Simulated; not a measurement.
# HoH2, PBE: a self-consistent calculation at fixed positions

Program: an electronic-structure code (development build), plane waves with its own PAW datasets. The cell is a known structure type with other elements put in, at an estimated volume. It was generated, and needn't be a real material.

## Input

Lengths are in Å, energies in eV and positions fractional. Keys for the starting density, mixing and convergence are left out.

```yaml
crystal:
  lattice:
    - [-1.950302, 1.950302, 2.392688]
    - [1.950302, -1.950302, 2.392688]
    - [1.950302, 1.950302, -2.392688]
  atoms:
    - { symbol: Ho, position: [0.0, 0.0, 0.0] }
    - { symbol: H, position: [0.75, 0.25, 0.5] }
    - { symbol: H, position: [0.25, 0.75, 0.5] }
kpoints:
  mp_grid: { grid: [6, 6, 6], shift: [0.5, 0.5, 0.5] }
magnetization:
  spin_polarized: false
scf:
  occupations: { method: gaussian, width: 0.1355 }
  lower_state_search: "off"
hamiltonian:
  pseudopotentials: { kind: paw }
  xc: pbe
basis:
  ecutwfc: 420
```

## Result

- Free energy: -11350.2201 eV per cell, -3783.4067 eV per atom (its zero depends on the PAW datasets)
- Energy extrapolated to zero smearing: -11350.0789 eV per cell
- Valence electrons: 23
- k-points at the start of the run: 28
- Spin: not polarised

Electrons near each atom are the smooth valence density's integral over a sphere (radii in Å: Ho 1.40, H 0.66). The spheres may overlap, only waves up to 11 Å⁻¹ are summed, and the values aren't ionic charges.

| Atom | Electrons |
|---|---|
| Ho 1 | 18.95 |
| H 2 | 0.68 |
| H 3 | 0.68 |

Long-wave Fourier components of the smooth valence density, as the integral over the cell of the density times exp(-iG·r), in electrons:

| h k l | d, Å | Re | Im |
|---|---|---|---|
| 0 1 0 | 3.023 | 13.7 | 0.00 |
| 0 1 -1 | 3.023 | 13.7 | 0.00 |
| 1 0 0 | 3.023 | 13.7 | 0.00 |
| 1 0 -1 | 3.023 | 13.7 | 0.00 |
| 0 0 1 | 2.758 | 11.3 | 0.00 |
| 1 -1 0 | 2.758 | 11.3 | 0.00 |
| 1 1 -1 | 2.393 | 10.1 | 0.00 |
| 1 -1 1 | 1.950 | 10.1 | 0.00 |
| 1 -1 -1 | 1.950 | 10.1 | 0.00 |
| 0 2 -1 | 1.807 | 9.08 | 0.00 |
| 1 1 0 | 1.807 | 9.08 | 0.00 |
| 1 1 -2 | 1.807 | 9.08 | 0.00 |
| 2 0 -1 | 1.807 | 9.08 | 0.00 |
| 0 1 1 | 1.639 | 7.09 | 0.00 |

This state isn't known to be the ground state. Spin polarisation was switched off, and a magnetic state may lie much lower.
